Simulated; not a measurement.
# Sr16O16, r2SCAN +U: a self-consistent calculation at fixed positions

Program: an electronic-structure code (development build), plane waves with its own PAW datasets. The cell is a crystal's, with a point defect. It was generated, and needn't be a real material.

## Input

Lengths are in Å, energies in eV and positions fractional. Keys for the starting density, mixing and convergence are left out.

```yaml
crystal:
  lattice:
    - [-5.17109711, 5.17109711, 5.17109711]
    - [5.17109711, -5.17109711, 5.17109711]
    - [5.17109711, 5.17109711, -5.17109711]
  atoms:
    - { symbol: Sr, position: [0.988624105, 0.988624105, 0.0] }
    - { symbol: Sr, position: [0.988624105, 0.25, 0.738624105] }
    - { symbol: Sr, position: [0.0, 0.5, 0.5] }
    - { symbol: Sr, position: [0.0, 0.75, 0.25] }
    - { symbol: Sr, position: [0.25, 0.988624105, 0.738624105] }
    - { symbol: Sr, position: [0.25, 0.25, 0.5] }
    - { symbol: Sr, position: [0.25, 0.511375895, 0.261375895] }
    - { symbol: Sr, position: [0.25, 0.75, 0.0] }
    - { symbol: Sr, position: [0.5, 0.0, 0.5] }
    - { symbol: Sr, position: [0.511375895, 0.25, 0.261375895] }
    - { symbol: Sr, position: [0.511375895, 0.511375895, 0.0] }
    - { symbol: Sr, position: [0.5, 0.75, 0.75] }
    - { symbol: Sr, position: [0.75, 0.0, 0.25] }
    - { symbol: Sr, position: [0.75, 0.25, 0.0] }
    - { symbol: Sr, position: [0.75, 0.5, 0.75] }
    - { symbol: Sr, position: [0.75, 0.75, 0.5] }
    - { symbol: O, position: [0.5, 0.5, 0.5] }
    - { symbol: O, position: [0.5, 0.75, 0.25] }
    - { symbol: O, position: [0.5, 0.0, 0.0] }
    - { symbol: O, position: [0.5, 0.25, 0.75] }
    - { symbol: O, position: [0.75, 0.5, 0.25] }
    - { symbol: O, position: [0.75, 0.75, 0.0] }
    - { symbol: O, position: [0.75, 0.0, 0.75] }
    - { symbol: O, position: [0.75, 0.25, 0.5] }
    - { symbol: O, position: [0.0, 0.5, 0.0] }
    - { symbol: O, position: [0.0, 0.75, 0.75] }
    - { symbol: O, position: [0.0, 0.0, 0.5] }
    - { symbol: O, position: [0.0, 0.25, 0.25] }
    - { symbol: O, position: [0.25, 0.5, 0.75] }
    - { symbol: O, position: [0.25, 0.75, 0.5] }
    - { symbol: O, position: [0.25, 0.0, 0.25] }
    - { symbol: O, position: [0.25, 0.25, 0.0], spin: 1.0 }
kpoints:
  mp_grid: { grid: [3, 3, 3], shift: [0.0, 0.0, 0.0] }
magnetization:
  spin_polarized: true
scf:
  occupations: { method: fermi_dirac }
hamiltonian:
  pseudopotentials: { kind: paw }
  xc: r2scan
  hubbard:
    projectors: all-electron-ortho-atomic
    sites: [{ species: O, l: p, u_eff: 5.52 }]
basis:
  ecutwfc: 500
total_charge: 1
```

## Result

- Free energy: -66020.9895 eV per cell, -2063.1559 eV per atom (its zero depends on the PAW datasets)
- Energy extrapolated to zero smearing: -66020.9895 eV per cell
- Valence electrons: 255
- k-points at the start of the run: 14 (the crystal's symmetry wasn't imposed)
- Spin: collinear

Electrons near each atom are the smooth valence density's integral over a sphere (radii in Å: Sr 1.40, O 0.95). The spheres may overlap, only waves up to 11 Å⁻¹ are summed, and the values aren't ionic charges. The spin moments are the program's own, from other spheres that don't overlap.

| Atom | Electrons | Spin moment, μB |
|---|---|---|
| Sr 1 | 8.08 | 0.01 |
| Sr 2 | 8.08 | 0.00 |
| Sr 3 | 8.08 | 0.00 |
| Sr 4 | 8.08 | 0.00 |
| Sr 5 | 8.08 | 0.00 |
| Sr 6 | 8.08 | 0.00 |
| Sr 7 | 8.08 | 0.00 |
| Sr 8 | 8.08 | 0.00 |
| Sr 9 | 8.08 | 0.00 |
| Sr 10 | 8.08 | 0.00 |
| Sr 11 | 8.08 | 0.01 |
| Sr 12 | 8.08 | 0.00 |
| Sr 13 | 8.08 | 0.00 |
| Sr 14 | 8.08 | 0.00 |
| Sr 15 | 8.08 | 0.00 |
| Sr 16 | 8.08 | 0.00 |
| O 17 | 5.73 | 0.00 |
| O 18 | 5.73 | 0.00 |
| O 19 | 5.73 | 0.00 |
| O 20 | 5.73 | 0.00 |
| O 21 | 5.73 | 0.00 |
| O 22 | 5.75 | 0.01 |
| O 23 | 5.73 | 0.00 |
| O 24 | 5.75 | 0.00 |
| O 25 | 5.73 | 0.00 |
| O 26 | 5.73 | 0.00 |
| O 27 | 5.73 | 0.00 |
| O 28 | 5.73 | 0.00 |
| O 29 | 5.73 | 0.00 |
| O 30 | 5.75 | 0.00 |
| O 31 | 5.73 | 0.00 |
| O 32 | 5.46 | 0.91 |

Long-wave Fourier components of the smooth valence density, as its integral over the cell times exp(-iG·r), in electrons:

| h k l | d, Å | Re | Im |
|---|---|---|---|
| 0 0 1 | 7.313 | -2.70 | 0.00 |
| 0 1 0 | 7.313 | 0.00 | 2.65 |
| 0 1 -1 | 7.313 | 0.00 | 2.65 |
| 1 0 0 | 7.313 | 0.00 | 2.65 |
| 1 0 -1 | 7.313 | 0.00 | 2.65 |
| 1 -1 0 | 7.313 | -2.70 | 0.00 |
| 1 1 -1 | 5.171 | 0.24 | 0.00 |
| 1 -1 1 | 5.171 | -0.39 | 0.00 |
| 1 -1 -1 | 5.171 | -0.39 | 0.00 |
| 0 2 -1 | 4.222 | 1.98 | 0.00 |
| 1 1 0 | 4.222 | 1.98 | 0.00 |
| 1 1 -2 | 4.222 | 1.98 | 0.00 |
| 2 0 -1 | 4.222 | 1.98 | 0.00 |
| 0 1 1 | 4.222 | 0.00 | 2.05 |

This state isn't known to be the ground state.
